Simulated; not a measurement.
# CdCe, a composed functional: a self-consistent calculation at fixed positions

Program: an electronic-structure code (development build), plane waves with its own PAW datasets. The cell is a known structure type with other elements put in, then strained and with its atoms displaced. It was generated, and needn't be a real material.

## Input

Lengths are in Å, energies in eV and positions fractional. Keys for the starting density, mixing and convergence are left out.

```yaml
crystal:
  lattice:
    - [3.768143, -0.028282, -0.045326]
    - [-0.028282, 3.765344, -0.006093]
    - [-0.046889, -0.006304, 3.834823]
  atoms:
    - { symbol: Cd, position: [0.974138, 0.995561, 0.002423] }
    - { symbol: Ce, position: [0.472179, 0.476116, 0.488065] }
kpoints:
  mp_grid: { grid: [5, 5, 5], shift: [0.5, 0.0, 0.5] }
magnetization:
  spin_polarized: false
scf:
  occupations: { method: fermi_dirac }
  lower_state_search: "off"
hamiltonian:
  pseudopotentials: { kind: paw }
  xc:
    exchange: { pbe: { weight: 1.0, kappa: 0.652, mu: 0.2528 } }
    correlation: pbesol
basis:
  ecutwfc: 420
```

## Result

- Free energy: -14900.3136 eV per cell, -7450.1568 eV per atom (its zero depends on the PAW datasets)
- Energy extrapolated to zero smearing: -14900.1738 eV per cell
- Valence electrons: 32
- k-points at the start of the run: 63
- Spin: not polarised

Electrons near each atom are the smooth valence density's integral over a sphere (radii in Å: Cd 1.40, Ce 1.40). The spheres may overlap, only waves up to 11 Å⁻¹ are summed, and the values aren't ionic charges.

| Atom | Electrons |
|---|---|
| Cd 1 | 18.87 |
| Ce 2 | 9.35 |

Long-wave Fourier components of the smooth valence density, as its integral over the cell times exp(-iG·r), in electrons:

| h k l | d, Å | Re | Im |
|---|---|---|---|
| 0 0 1 | 3.834 | 9.10 | -0.73 |
| 1 0 0 | 3.767 | 8.99 | 1.39 |
| 0 1 0 | 3.765 | 9.16 | -0.52 |
| 1 0 -1 | 2.720 | 16.1 | 2.59 |
| 0 1 -1 | 2.691 | 16.1 | 0.81 |
| 1 -1 0 | 2.683 | 16.0 | 1.75 |
| 0 1 1 | 2.682 | 16.0 | 0.98 |
| 1 0 1 | 2.655 | 15.6 | 2.69 |
| 1 1 0 | 2.643 | 15.4 | 3.45 |
| 1 -1 -1 | 2.214 | 7.85 | 1.66 |
| 1 1 -1 | 2.196 | 7.78 | 1.52 |
| 1 -1 1 | 2.183 | 7.84 | 0.98 |
| 1 1 1 | 2.156 | 7.87 | 0.90 |
| 0 0 2 | 1.917 | 9.97 | -0.07 |

This state isn't known to be the ground state.
